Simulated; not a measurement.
# LiCoF6, PBE: a self-consistent calculation at fixed positions

Program: an electronic-structure code (development build), plane waves with its own PAW datasets. The cell is a known structure type with other elements put in, then strained and with its atoms displaced. It was generated, and needn't be a real material.

## Input

Lengths are in Å, energies in eV and positions fractional. Keys for the starting density, mixing and convergence are left out.

```yaml
crystal:
  lattice:
    - [2.61621, 4.302543, 0.020195]
    - [-2.370503, 4.160684, 0.118159]
    - [-0.170098, -2.749162, 4.416655]
  atoms:
    - { symbol: Li, position: [0.509841, 0.496123, 0.509377] }
    - { symbol: Co, position: [0.996075, 0.985683, 0.990435] }
    - { symbol: F, position: [0.243303, 0.895974, 0.760729] }
    - { symbol: F, position: [0.623741, 0.238778, 0.756244] }
    - { symbol: F, position: [0.887419, 0.627824, 0.749816] }
    - { symbol: F, position: [0.75973, 0.107863, 0.236905] }
    - { symbol: F, position: [0.357146, 0.769298, 0.232598] }
    - { symbol: F, position: [0.121964, 0.359022, 0.242795] }
kpoints:
  mp_grid: { grid: [4, 5, 4], shift: [0.0, 0.0, 0.0] }
magnetization:
  spin_polarized: true
  magnetic_field: 14.01
scf:
  occupations: { method: fermi_dirac }
hamiltonian:
  pseudopotentials: { kind: paw }
  xc: pbe
basis:
  ecutwfc: 420
```

## Result

- Free energy: -10178.4937 eV per cell, -1272.3117 eV per atom (its zero depends on the PAW datasets)
- Energy extrapolated to zero smearing: -10178.4139 eV per cell
- Valence electrons: 62
- k-points at the start of the run: 42
- Spin: collinear
- Total spin moment of the cell: about 2.0 μB

Electrons near each atom are the smooth valence density's integral over a sphere (radii in Å: Li 1.40, Co 1.39, F 0.96). The spheres may overlap, only waves up to 11 Å⁻¹ are summed, and the values aren't ionic charges. The spin moments are the program's own, from other spheres that don't overlap.

| Atom | Electrons | Spin moment, μB |
|---|---|---|
| Li 1 | 3.61 | 0.00 |
| Co 2 | 17.92 | 1.23 |
| F 3 | 6.58 | 0.09 |
| F 4 | 6.62 | 0.10 |
| F 5 | 6.61 | 0.11 |
| F 6 | 6.58 | 0.10 |
| F 7 | 6.64 | 0.12 |
| F 8 | 6.58 | 0.08 |

Long-wave Fourier components of the smooth valence density, as its integral over the cell times exp(-iG·r), in electrons:

| h k l | d, Å | Re | Im |
|---|---|---|---|
| 0 0 1 | 4.458 | 14.1 | 1.02 |
| 1 0 0 | 4.159 | 13.3 | -0.30 |
| 0 1 0 | 4.052 | 14.2 | 0.67 |
| 1 1 -1 | 3.990 | 13.6 | 0.89 |
| 1 0 -1 | 3.708 | 19.8 | -0.48 |
| 1 1 0 | 3.628 | 19.0 | 1.42 |
| 0 1 -1 | 3.467 | 19.8 | 1.24 |
| 0 1 1 | 2.680 | 9.85 | 1.29 |
| 1 0 1 | 2.640 | 8.57 | 0.01 |
| 1 1 -2 | 2.579 | 9.71 | 0.21 |
| 2 1 -1 | 2.515 | -0.96 | 1.31 |
| 1 -1 0 | 2.489 | -0.43 | -1.58 |
| 1 2 -1 | 2.392 | -1.25 | 1.57 |
| 1 0 -2 | 2.305 | 7.57 | -0.66 |

This state isn't known to be the ground state.
